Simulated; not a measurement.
# Ti7O16, r2SCAN: a self-consistent calculation at fixed positions

Program: an electronic-structure code (development build), plane waves with its own PAW datasets. The cell is a crystal's, with a point defect. It was generated, and needn't be a real material.

## Input

Lengths are in Å, energies in eV and positions fractional. Keys for the starting density, mixing and convergence are left out.

```yaml
crystal:
  lattice:
    - [4.6104085, 4.6104085, 0.0]
    - [-4.6104085, 4.6104085, 0.0]
    - [0.0, 0.0, 5.94742697]
  atoms:
    - { symbol: Ti, position: [0.0, 0.0, 0.5] }
    - { symbol: Ti, position: [0.5, 0.5, 0.0] }
    - { symbol: Ti, position: [0.5, 0.5, 0.5] }
    - { symbol: Ti, position: [0.5, 0.0, 0.25] }
    - { symbol: Ti, position: [0.5, 0.0, 0.75] }
    - { symbol: Ti, position: [0.0, 0.5, 0.25] }
    - { symbol: Ti, position: [0.0, 0.5, 0.75] }
    - { symbol: O, position: [0.304, 0.0, 0.0], spin: 0.5 }
    - { symbol: O, position: [0.304, 0.0, 0.5] }
    - { symbol: O, position: [0.804, 0.5, 0.0] }
    - { symbol: O, position: [0.804, 0.5, 0.5] }
    - { symbol: O, position: [0.696, 0.0, 0.0], spin: 0.5 }
    - { symbol: O, position: [0.696, 0.0, 0.5] }
    - { symbol: O, position: [0.196, 0.5, 0.0] }
    - { symbol: O, position: [0.196, 0.5, 0.5] }
    - { symbol: O, position: [0.5, 0.696, 0.25] }
    - { symbol: O, position: [0.5, 0.696, 0.75] }
    - { symbol: O, position: [0.0, 0.196, 0.25], spin: 0.5 }
    - { symbol: O, position: [0.0, 0.196, 0.75], spin: 0.5 }
    - { symbol: O, position: [0.5, 0.304, 0.25] }
    - { symbol: O, position: [0.5, 0.304, 0.75] }
    - { symbol: O, position: [0.0, 0.804, 0.25], spin: 0.5 }
    - { symbol: O, position: [0.0, 0.804, 0.75], spin: 0.5 }
kpoints:
  mp_grid: { grid: [3, 3, 3], shift: [0.0, 0.0, 0.0] }
magnetization:
  spin_polarized: true
scf:
  occupations: { method: fermi_dirac, width: 0.026 }
hamiltonian:
  pseudopotentials: { kind: paw }
  xc: r2scan
basis:
  ecutwfc: 500
total_charge: -1
```

## Result

- Free energy: -26641.3157 eV per cell, -1158.3181 eV per atom (its zero depends on the PAW datasets)
- Energy extrapolated to zero smearing: -26641.3066 eV per cell
- Valence electrons: 181
- k-points at the start of the run: 8
- Spin: collinear
- Total spin moment of the cell: about 3.0 μB

Electrons near each atom are the smooth valence density's integral over a sphere (radii in Å: Ti 1.40, O 0.95). The spheres may overlap, only waves up to 11 Å⁻¹ are summed, and the values aren't ionic charges. The spin moments are the program's own, from other spheres that don't overlap.

| Atom | Electrons | Spin moment, μB |
|---|---|---|
| Ti 1 | 11.80 | -0.09 |
| Ti 2 | 11.82 | -0.01 |
| Ti 3 | 11.84 | -0.02 |
| Ti 4 | 11.84 | -0.05 |
| Ti 5 | 11.84 | -0.05 |
| Ti 6 | 11.83 | -0.06 |
| Ti 7 | 11.83 | -0.06 |
| O 8 | 5.58 | 0.41 |
| O 9 | 5.79 | 0.07 |
| O 10 | 5.79 | 0.05 |
| O 11 | 5.79 | 0.08 |
| O 12 | 5.58 | 0.41 |
| O 13 | 5.79 | 0.07 |
| O 14 | 5.79 | 0.05 |
| O 15 | 5.79 | 0.08 |
| O 16 | 5.80 | 0.03 |
| O 17 | 5.80 | 0.03 |
| O 18 | 5.58 | 0.47 |
| O 19 | 5.58 | 0.47 |
| O 20 | 5.80 | 0.03 |
| O 21 | 5.80 | 0.03 |
| O 22 | 5.58 | 0.47 |
| O 23 | 5.58 | 0.47 |

Long-wave Fourier components of the smooth valence density, as its integral over the cell times exp(-iG·r), in electrons:

| h k l | d, Å | Re | Im |
|---|---|---|---|
| 0 1 0 | 6.520 | -10.3 | 0.00 |
| 1 0 0 | 6.520 | -10.3 | 0.00 |
| 0 0 1 | 5.947 | -10.0 | 0.00 |
| 1 1 0 | 4.610 | -9.18 | 0.00 |
| 1 -1 0 | 4.610 | -9.18 | 0.00 |
| 0 1 1 | 4.394 | -8.98 | 0.00 |
| 0 1 -1 | 4.394 | -8.98 | 0.00 |
| 1 0 1 | 4.394 | -8.90 | 0.00 |
| 1 0 -1 | 4.394 | -8.90 | 0.00 |
| 1 1 1 | 3.644 | -8.09 | 0.00 |
| 1 1 -1 | 3.644 | -8.09 | 0.00 |
| 1 -1 1 | 3.644 | -8.09 | 0.00 |
| 1 -1 -1 | 3.644 | -8.09 | 0.00 |
| 0 2 0 | 3.260 | 61.0 | 0.00 |

This state isn't known to be the ground state.
